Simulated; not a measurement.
# Sb4Sm2, PBE: a self-consistent calculation at fixed positions

Program: an electronic-structure code (development build), plane waves with its own PAW datasets. The cell is a known structure type with other elements put in, then strained and with its atoms displaced. It was generated, and needn't be a real material.

## Input

Lengths are in Å, energies in eV and positions fractional. Keys for the starting density, mixing and convergence are left out.

```yaml
crystal:
  lattice:
    - [4.439113, 0.06675, -0.058359]
    - [0.06675, 4.311974, 0.025725]
    - [-0.119527, 0.052688, 8.908104]
  atoms:
    - { symbol: Sb, position: [0.005415, 0.523279, 0.342494] }
    - { symbol: Sb, position: [0.503642, 0.989389, 0.670872] }
    - { symbol: Sb, position: [0.998587, 0.990528, 0.016215] }
    - { symbol: Sb, position: [0.475523, 0.5421, 0.001843] }
    - { symbol: Sm, position: [0.005482, 0.473162, 0.740044] }
    - { symbol: Sm, position: [0.479755, 0.979426, 0.245343] }
kpoints:
  mp_grid: { grid: [4, 4, 2], shift: [0.5, 0.0, 0.5] }
magnetization:
  spin_polarized: false
scf:
  occupations: { method: fermi_dirac }
  lower_state_search: "off"
hamiltonian:
  pseudopotentials: { kind: paw }
  xc: pbe
basis:
  ecutwfc: 420
```

## Result

- Free energy: -42421.5128 eV per cell, -7070.2521 eV per atom (its zero depends on the PAW datasets)
- Energy extrapolated to zero smearing: -42420.7880 eV per cell
- Valence electrons: 92
- k-points at the start of the run: 16
- Spin: not polarised

Electrons near each atom are the smooth valence density's integral over a sphere (radii in Å: Sb 1.40, Sm 1.40). The spheres may overlap, only waves up to 11 Å⁻¹ are summed, and the values aren't ionic charges.

| Atom | Electrons |
|---|---|
| Sb 1 | 13.09 |
| Sb 2 | 13.11 |
| Sb 3 | 13.20 |
| Sb 4 | 13.20 |
| Sm 5 | 13.73 |
| Sm 6 | 13.82 |

Long-wave Fourier components of the smooth valence density, as its integral over the cell times exp(-iG·r), in electrons:

| h k l | d, Å | Re | Im |
|---|---|---|---|
| 0 0 1 | 8.905 | 13.0 | -1.01 |
| 0 0 2 | 4.453 | -11.5 | -3.84 |
| 1 0 0 | 4.436 | 0.19 | -3.69 |
| 0 1 0 | 4.310 | 0.56 | 5.60 |
| 1 0 -1 | 4.014 | -0.18 | -3.60 |
| 1 0 1 | 3.929 | -3.25 | 0.51 |
| 0 1 1 | 3.899 | 6.02 | -1.48 |
| 0 1 -1 | 3.861 | -1.97 | 6.17 |
| 1 0 -2 | 3.186 | 0.94 | -14.1 |
| 1 1 0 | 3.140 | -17.4 | -2.66 |
| 0 1 2 | 3.116 | -1.98 | -14.8 |
| 1 0 2 | 3.101 | 1.59 | 14.1 |
| 0 1 -2 | 3.078 | -0.75 | 19.4 |
| 1 -1 0 | 3.045 | -17.8 | 4.81 |

This state isn't known to be the ground state.
